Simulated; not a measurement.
# GeLiAl, r2SCAN: a self-consistent calculation at fixed positions

Program: an electronic-structure code (development build), plane waves with its own PAW datasets. The cell matches entry 2014790 of the Crystallography Open Database, at 1.049 times its volume per atom.

## Input

Lengths are in Å, energies in eV and positions fractional. Keys for the starting density, mixing and convergence are left out.

```yaml
crystal:
  lattice:
    - [0.0, 3.03724, 3.03724]
    - [3.03724, 0.0, 3.03724]
    - [3.03724, 3.03724, 0.0]
  atoms:
    - { symbol: Ge, position: [0.5, 0.5, 0.5] }
    - { symbol: Li, position: [0.75, 0.75, 0.75] }
    - { symbol: Al, position: [0.25, 0.25, 0.25] }
kpoints:
  mp_grid: { grid: [5, 5, 5], shift: [0.0, 0.0, 0.0] }
magnetization:
  spin_polarized: false
scf:
  occupations: { method: cold, width: 0.0414 }
  lower_state_search: "off"
hamiltonian:
  pseudopotentials: { kind: paw }
  xc: r2scan
basis:
  ecutwfc: 500
```

## Result

- Free energy: -5049.4479 eV per cell, -1683.1493 eV per atom (its zero depends on the PAW datasets)
- Energy extrapolated to zero smearing: -5049.4479 eV per cell
- Valence electrons: 20
- k-points at the start of the run: 10
- Spin: not polarised

Electrons near each atom are the smooth valence density's integral over a sphere (radii in Å: Ge 1.40, Li 1.40, Al 1.40). The spheres may overlap, only waves up to 11 Å⁻¹ are summed, and the values aren't ionic charges.

| Atom | Electrons |
|---|---|
| Ge 1 | 13.14 |
| Li 2 | 2.83 |
| Al 3 | 2.01 |

Long-wave Fourier components of the smooth valence density, as its integral over the cell times exp(-iG·r), in electrons:

| h k l | d, Å | Re | Im |
|---|---|---|---|
| 0 0 1 | 3.507 | -10.6 | 1.17 |
| 0 1 0 | 3.507 | -10.6 | 1.17 |
| 1 0 0 | 3.507 | -10.6 | 1.17 |
| 1 1 1 | 3.507 | -10.6 | -1.17 |
| 0 1 1 | 3.037 | 7.47 | 0.00 |
| 1 0 1 | 3.037 | 7.47 | 0.00 |
| 1 1 0 | 3.037 | 7.47 | 0.00 |
| 0 1 -1 | 2.148 | 9.11 | 0.00 |
| 1 0 -1 | 2.148 | 9.11 | 0.00 |
| 1 1 2 | 2.148 | 9.11 | 0.00 |
| 1 2 1 | 2.148 | 9.11 | 0.00 |
| 1 -1 0 | 2.148 | 9.11 | 0.00 |
| 2 1 1 | 2.148 | 9.11 | 0.00 |
| 0 1 2 | 1.831 | -6.65 | -1.60 |

This state isn't known to be the ground state.
